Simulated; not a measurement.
# AlIr2PS4, a composed functional: a self-consistent calculation at fixed positions

Program: an electronic-structure code (development build), plane waves with its own PAW datasets. The cell is a known structure type with other elements put in, then strained and with its atoms displaced. It was generated, and needn't be a real material.

## Input

Lengths are in Å, energies in eV and positions fractional. Keys for the starting density, mixing and convergence are left out.

```yaml
crystal:
  lattice:
    - [-3.033882, 3.03259, 3.727753]
    - [3.033782, -3.034244, 3.729018]
    - [3.033575, 3.033937, -3.729099]
  atoms:
    - { symbol: Al, position: [0.482998, 0.503503, 0.982644] }
    - { symbol: Ir, position: [0.732756, 0.257085, 0.485521] }
    - { symbol: Ir, position: [0.259205, 0.749352, 0.475393] }
    - { symbol: P, position: [0.018044, 0.037098, 0.044497] }
    - { symbol: S, position: [0.33392, 0.314227, 0.346632] }
    - { symbol: S, position: [0.712131, 0.044649, 0.067283] }
    - { symbol: S, position: [0.933561, 0.929773, 0.604187] }
    - { symbol: S, position: [0.995266, 0.669656, 0.984956] }
kpoints:
  mp_grid: { grid: [4, 4, 4], shift: [0.0, 0.0, 0.0] }
magnetization:
  spin_polarized: false
scf:
  occupations: { method: fermi_dirac }
  lower_state_search: "off"
hamiltonian:
  pseudopotentials: { kind: paw }
  xc:
    exchange: { pbe: { weight: 1.0, kappa: 1.195, mu: 0.1586 } }
    correlation: pbesol
basis:
  ecutwfc: 420
```

## Result

- Free energy: -28568.7462 eV per cell, -3571.0933 eV per atom (its zero depends on the PAW datasets)
- Energy extrapolated to zero smearing: -28568.6693 eV per cell
- Valence electrons: 66
- k-points at the start of the run: 36
- Spin: not polarised

Electrons near each atom are the smooth valence density's integral over a sphere (radii in Å: Al 1.40, Ir 1.40, P 1.39, S 1.32). The spheres may overlap, only waves up to 11 Å⁻¹ are summed, and the values aren't ionic charges.

| Atom | Electrons |
|---|---|
| Al 1 | 1.67 |
| Ir 2 | 16.40 |
| Ir 3 | 15.88 |
| P 4 | 6.98 |
| S 5 | 6.32 |
| S 6 | 6.21 |
| S 7 | 5.49 |
| S 8 | 5.88 |

Long-wave Fourier components of the smooth valence density, as its integral over the cell times exp(-iG·r), in electrons:

| h k l | d, Å | Re | Im |
|---|---|---|---|
| 0 1 -1 | 4.707 | 6.28 | 1.91 |
| 1 0 -1 | 4.706 | 8.59 | -0.05 |
| 0 1 0 | 4.706 | 5.19 | -0.26 |
| 1 0 0 | 4.705 | 4.48 | 1.70 |
| 1 -1 0 | 4.290 | -17.4 | -1.32 |
| 0 0 1 | 4.290 | -19.4 | -6.00 |
| 1 1 -1 | 3.728 | -23.9 | 2.22 |
| 1 -1 -1 | 3.034 | 15.2 | -0.71 |
| 1 -1 1 | 3.033 | 17.1 | 3.13 |
| 0 2 -1 | 2.815 | 20.4 | -10.0 |
| 1 1 -2 | 2.814 | 18.2 | 2.19 |
| 2 0 -1 | 2.814 | 19.6 | -7.39 |
| 1 1 0 | 2.814 | 19.2 | 7.47 |
| 1 -2 0 | 2.550 | 1.91 | 4.40 |

This state isn't known to be the ground state.
